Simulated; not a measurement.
# SrS, a composed functional: a self-consistent calculation at fixed positions

Program: an electronic-structure code (development build), plane waves with its own PAW datasets. The cell matches entry 1538782 of the Crystallography Open Database, at 1.030 times its volume per atom.

## Input

Lengths are in Å, energies in eV and positions fractional. Keys for the starting density, mixing and convergence are left out.

```yaml
crystal:
  lattice:
    - [0.0, 3.035155, 3.035155]
    - [3.035155, 0.0, 3.035155]
    - [3.035155, 3.035155, 0.0]
  atoms:
    - { symbol: Sr, position: [0.0, 0.0, 0.0] }
    - { symbol: S, position: [0.5, 0.5, 0.5] }
kpoints:
  mp_grid: { grid: [5, 5, 5], shift: [0.0, 0.0, 0.0] }
magnetization:
  spin_polarized: false
scf:
  occupations: { method: fermi_dirac }
  lower_state_search: "off"
hamiltonian:
  pseudopotentials: { kind: paw }
  xc: { exchange: { rpbe: 0.77, slater: 0.23 }, correlation: lda }
basis:
  ecutwfc: 420
```

## Result

- Free energy: -4474.2817 eV per cell, -2237.1409 eV per atom (its zero depends on the PAW datasets)
- Energy extrapolated to zero smearing: -4474.2817 eV per cell
- Valence electrons: 16
- k-points at the start of the run: 10
- Spin: not polarised

Electrons near each atom are the smooth valence density's integral over a sphere (radii in Å: Sr 1.40, S 1.32). The spheres may overlap, only waves up to 11 Å⁻¹ are summed, and the values aren't ionic charges.

| Atom | Electrons |
|---|---|
| Sr 1 | 8.03 |
| S 2 | 5.41 |

Long-wave Fourier components of the smooth valence density, as its integral over the cell times exp(-iG·r), in electrons:

| h k l | d, Å | Re | Im |
|---|---|---|---|
| 0 0 1 | 3.505 | 2.00 | 0.00 |
| 0 1 0 | 3.505 | 2.00 | 0.00 |
| 1 0 0 | 3.505 | 2.00 | 0.00 |
| 1 1 1 | 3.505 | 2.00 | 0.00 |
| 0 1 1 | 3.035 | 7.54 | 0.00 |
| 1 0 1 | 3.035 | 7.54 | 0.00 |
| 1 1 0 | 3.035 | 7.54 | 0.00 |
| 0 1 -1 | 2.146 | 3.80 | 0.00 |
| 1 0 -1 | 2.146 | 3.80 | 0.00 |
| 1 1 2 | 2.146 | 3.80 | 0.00 |
| 1 2 1 | 2.146 | 3.80 | 0.00 |
| 1 -1 0 | 2.146 | 3.80 | 0.00 |
| 2 1 1 | 2.146 | 3.80 | 0.00 |
| 0 1 2 | 1.830 | 1.42 | 0.00 |

This state isn't known to be the ground state.
